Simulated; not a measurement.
# Ca2B6Be2, r2SCAN: a self-consistent calculation at fixed positions

Program: an electronic-structure code (development build), plane waves with its own PAW datasets. The cell is a known structure type with other elements put in, at an estimated volume, with no exact symmetry. It was generated, and needn't be a real material.

## Input

Lengths are in Å, energies in eV and positions fractional. Keys for the starting density, mixing and convergence are left out.

```yaml
crystal:
  lattice:
    - [5.05745122, -0.16263009, 0.0449942]
    - [-2.6695677, 4.35523498, -0.05646194]
    - [0.04510029, -0.03931238, 4.98601557]
  atoms:
    - { symbol: Ca, position: [0.313182, 0.66167, 0.258403] }
    - { symbol: Ca, position: [0.663307, 0.3675, 0.742954] }
    - { symbol: B, position: [0.761817, 0.529891, 0.231778] }
    - { symbol: B, position: [0.228489, 0.75651, 0.77791] }
    - { symbol: B, position: [0.449019, 0.244727, 0.239963] }
    - { symbol: B, position: [0.235861, 0.438769, 0.749191] }
    - { symbol: B, position: [0.788574, 0.247583, 0.278074] }
    - { symbol: B, position: [0.538514, 0.76759, 0.743883] }
    - { symbol: Be, position: [0.015087, 0.037871, 0.020744] }
    - { symbol: Be, position: [0.006885, 0.010157, 0.476855] }
kpoints:
  mp_grid: { grid: [4, 4, 4], shift: [0.5, 0.0, 0.5] }
magnetization:
  spin_polarized: false
scf:
  occupations: { method: fermi_dirac }
  lower_state_search: "off"
hamiltonian:
  pseudopotentials: { kind: paw }
  xc: r2scan
basis:
  ecutwfc: 500
```

## Result

- Free energy: -4764.7802 eV per cell, -476.4780 eV per atom (its zero depends on the PAW datasets)
- Energy extrapolated to zero smearing: -4764.7319 eV per cell
- Valence electrons: 42
- k-points at the start of the run: 32
- Spin: not polarised

Electrons near each atom are the smooth valence density's integral over a sphere (radii in Å: Ca 1.40, B 1.15, Be 1.31). The spheres may overlap, only waves up to 11 Å⁻¹ are summed, and the values aren't ionic charges.

| Atom | Electrons |
|---|---|
| Ca 1 | 8.89 |
| Ca 2 | 8.89 |
| B 3 | 3.52 |
| B 4 | 3.20 |
| B 5 | 3.34 |
| B 6 | 3.30 |
| B 7 | 3.19 |
| B 8 | 3.36 |
| Be 9 | 1.82 |
| Be 10 | 1.79 |

Long-wave Fourier components of the smooth valence density, as its integral over the cell times exp(-iG·r), in electrons:

| h k l | d, Å | Re | Im |
|---|---|---|---|
| 0 0 1 | 4.985 | -0.45 | -0.35 |
| 1 -1 0 | 4.474 | -6.64 | -0.75 |
| 0 1 0 | 4.267 | -10.3 | 0.05 |
| 1 0 0 | 4.227 | -7.37 | -0.84 |
| 1 -1 1 | 3.369 | 5.53 | 1.24 |
| 1 -1 -1 | 3.292 | -4.89 | -2.03 |
| 0 1 -1 | 3.266 | -4.00 | 1.03 |
| 1 0 1 | 3.235 | -5.17 | -1.58 |
| 0 1 1 | 3.218 | 4.31 | -0.57 |
| 1 0 -1 | 3.213 | 5.60 | 0.81 |
| 1 -2 0 | 2.550 | 10.5 | 3.14 |
| 2 -1 0 | 2.524 | 10.3 | 2.02 |
| 0 0 2 | 2.493 | -15.1 | 0.36 |
| 1 1 0 | 2.412 | 10.1 | -0.61 |

This state isn't known to be the ground state.
